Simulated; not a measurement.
# As2Rh2La2, r2SCAN: a self-consistent calculation at fixed positions

Program: an electronic-structure code (development build), plane waves with its own PAW datasets. The cell is strained, with displaced atoms. It was generated, and needn't be a real material.

## Input

Lengths are in Å, energies in eV and positions fractional. Keys for the starting density, mixing and convergence are left out.

```yaml
crystal:
  lattice:
    - [-0.002572, 4.235023, 0.052654]
    - [4.183072, -0.002572, 0.016069]
    - [2.061563, 2.022222, -7.370185]
  atoms:
    - { symbol: As, position: [0.032443, 0.05725, 0.991578] }
    - { symbol: As, position: [0.778399, 0.308828, 0.51433] }
    - { symbol: Rh, position: [0.158533, 0.13493, 0.657996] }
    - { symbol: Rh, position: [0.908845, 0.434735, 0.205117] }
    - { symbol: La, position: [0.57488, 0.596476, 0.834921] }
    - { symbol: La, position: [0.352468, 0.798699, 0.295544] }
kpoints:
  mp_grid: { grid: [5, 5, 3], shift: [0.0, 0.5, 0.5] }
magnetization:
  spin_polarized: false
scf:
  occupations: { method: fermi_dirac }
  lower_state_search: "off"
hamiltonian:
  pseudopotentials: { kind: paw }
  xc: r2scan
basis:
  ecutwfc: 500
```

## Result

- Free energy: -35095.5522 eV per cell, -5849.2587 eV per atom (its zero depends on the PAW datasets)
- Energy extrapolated to zero smearing: -35095.4858 eV per cell
- Valence electrons: 86
- k-points at the start of the run: 38
- Spin: not polarised

Electrons near each atom are the smooth valence density's integral over a sphere (radii in Å: As 1.40, Rh 1.40, La 1.40). The spheres may overlap, only waves up to 11 Å⁻¹ are summed, and the values aren't ionic charges.

| Atom | Electrons |
|---|---|
| As 1 | 14.35 |
| As 2 | 14.67 |
| Rh 3 | 16.52 |
| Rh 4 | 16.55 |
| La 5 | 8.21 |
| La 6 | 8.30 |

Long-wave Fourier components of the smooth valence density, as its integral over the cell times exp(-iG·r), in electrons:

| h k l | d, Å | Re | Im |
|---|---|---|---|
| 0 0 1 | 7.403 | -2.14 | -0.84 |
| 1 0 0 | 4.098 | 23.0 | 3.28 |
| 1 0 1 | 4.044 | 15.1 | -8.28 |
| 0 1 0 | 4.034 | 0.36 | -21.1 |
| 0 1 1 | 4.017 | 11.3 | 23.8 |
| 0 0 2 | 3.701 | -0.30 | -11.3 |
| 1 0 -1 | 3.254 | -1.50 | 0.69 |
| 0 1 -1 | 3.203 | -1.33 | -2.56 |
| 0 1 2 | 3.179 | -3.45 | -12.8 |
| 1 0 2 | 3.174 | 2.39 | -6.17 |
| 1 -1 0 | 2.978 | 0.30 | -1.86 |
| 1 1 1 | 2.974 | 0.90 | 6.08 |
| 1 1 0 | 2.782 | 11.6 | -34.0 |
| 1 -1 -1 | 2.774 | 12.8 | -20.0 |

This state isn't known to be the ground state.
